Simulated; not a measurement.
# NC5SnH7, PBE: a self-consistent calculation at fixed positions

Program: an electronic-structure code (development build), plane waves with its own PAW datasets. The system is an isolated atom, molecule or cluster in a periodic box.

## Input

Lengths are in Å, energies in eV and positions fractional. Keys for the starting density, mixing and convergence are left out.

```yaml
crystal:
  lattice:
    - [17.403746, 0.0, 0.0]
    - [0.0, 16.203103, 0.0]
    - [0.0, 0.0, 13.535365]
  atoms:
    - { symbol: "N", position: [0.504893946, 0.434852608, 0.46900427] }
    - { symbol: C, position: [0.435870235, 0.397520855, 0.460711382] }
    - { symbol: C, position: [0.369834822, 0.437861035, 0.502600992] }
    - { symbol: C, position: [0.380580944, 0.513625372, 0.547720264] }
    - { symbol: C, position: [0.451232053, 0.550158636, 0.553140374] }
    - { symbol: C, position: [0.514864206, 0.509176448, 0.514153975] }
    - { symbol: Sn, position: [0.626173042, 0.56204398, 0.520463137] }
    - { symbol: H, position: [0.42868054, 0.339049912, 0.427114373] }
    - { symbol: H, position: [0.315659681, 0.407720193, 0.497612645] }
    - { symbol: H, position: [0.330087402, 0.543479457, 0.580601386] }
    - { symbol: H, position: [0.460088863, 0.607917991, 0.588927733] }
    - { symbol: H, position: [0.663648328, 0.567858752, 0.405874583] }
    - { symbol: H, position: [0.622115242, 0.660950088, 0.567197351] }
    - { symbol: H, position: [0.684340319, 0.503877234, 0.594125417] }
kpoints:
  mp_grid: { grid: [1, 1, 1], shift: [0.0, 0.0, 0.0] }
magnetization:
  spin_polarized: false
scf:
  occupations: { method: fermi_dirac }
  lower_state_search: "off"
hamiltonian:
  pseudopotentials: { kind: paw }
  xc: pbe
basis:
  ecutwfc: 420
```

## Result

- Free energy: -7771.7376 eV per cell, -555.1241 eV per atom (its zero depends on the PAW datasets)
- Energy extrapolated to zero smearing: -7771.7376 eV per cell
- Valence electrons: 46
- k-points at the start of the run: 1
- Spin: not polarised

Electrons near each atom are the smooth valence density's integral over a sphere (radii in Å: N 1.02, C 1.06, Sn 1.40, H 0.66). The spheres may overlap, only waves up to 11 Å⁻¹ are summed, and the values aren't ionic charges.

| Atom | Electrons |
|---|---|
| N 1 | 5.41 |
| C 2 | 4.75 |
| C 3 | 4.66 |
| C 4 | 4.74 |
| C 5 | 4.78 |
| C 6 | 4.61 |
| Sn 7 | 12.65 |
| H 8 | 0.91 |
| H 9 | 0.90 |
| H 10 | 0.87 |
| H 11 | 0.91 |
| H 12 | 0.67 |
| H 13 | 0.65 |
| H 14 | 0.66 |

Long-wave Fourier components of the smooth valence density, as its integral over the cell times exp(-iG·r), in electrons:

| h k l | d, Å | Re | Im |
|---|---|---|---|
| 1 0 0 | 17.404 | -35.8 | 2.14 |
| 0 1 0 | 16.203 | -41.0 | 1.90 |
| 0 0 1 | 13.535 | -43.2 | 3.56 |
| 1 1 0 | 11.859 | 25.5 | -2.53 |
| 1 -1 0 | 11.859 | 38.1 | -1.28 |
| 1 0 1 | 10.684 | 33.3 | -4.31 |
| 1 0 -1 | 10.684 | 34.0 | 0.32 |
| 0 1 1 | 10.388 | 35.5 | -5.09 |
| 0 1 -1 | 10.388 | 41.4 | 1.85 |
| 1 1 1 | 8.920 | -21.3 | 4.72 |
| 1 1 -1 | 8.920 | -26.6 | -0.21 |
| 1 -1 1 | 8.920 | -38.5 | 3.44 |
| 1 -1 -1 | 8.920 | -33.5 | -0.83 |
| 2 0 0 | 8.702 | 13.2 | -1.53 |

This state isn't known to be the ground state.
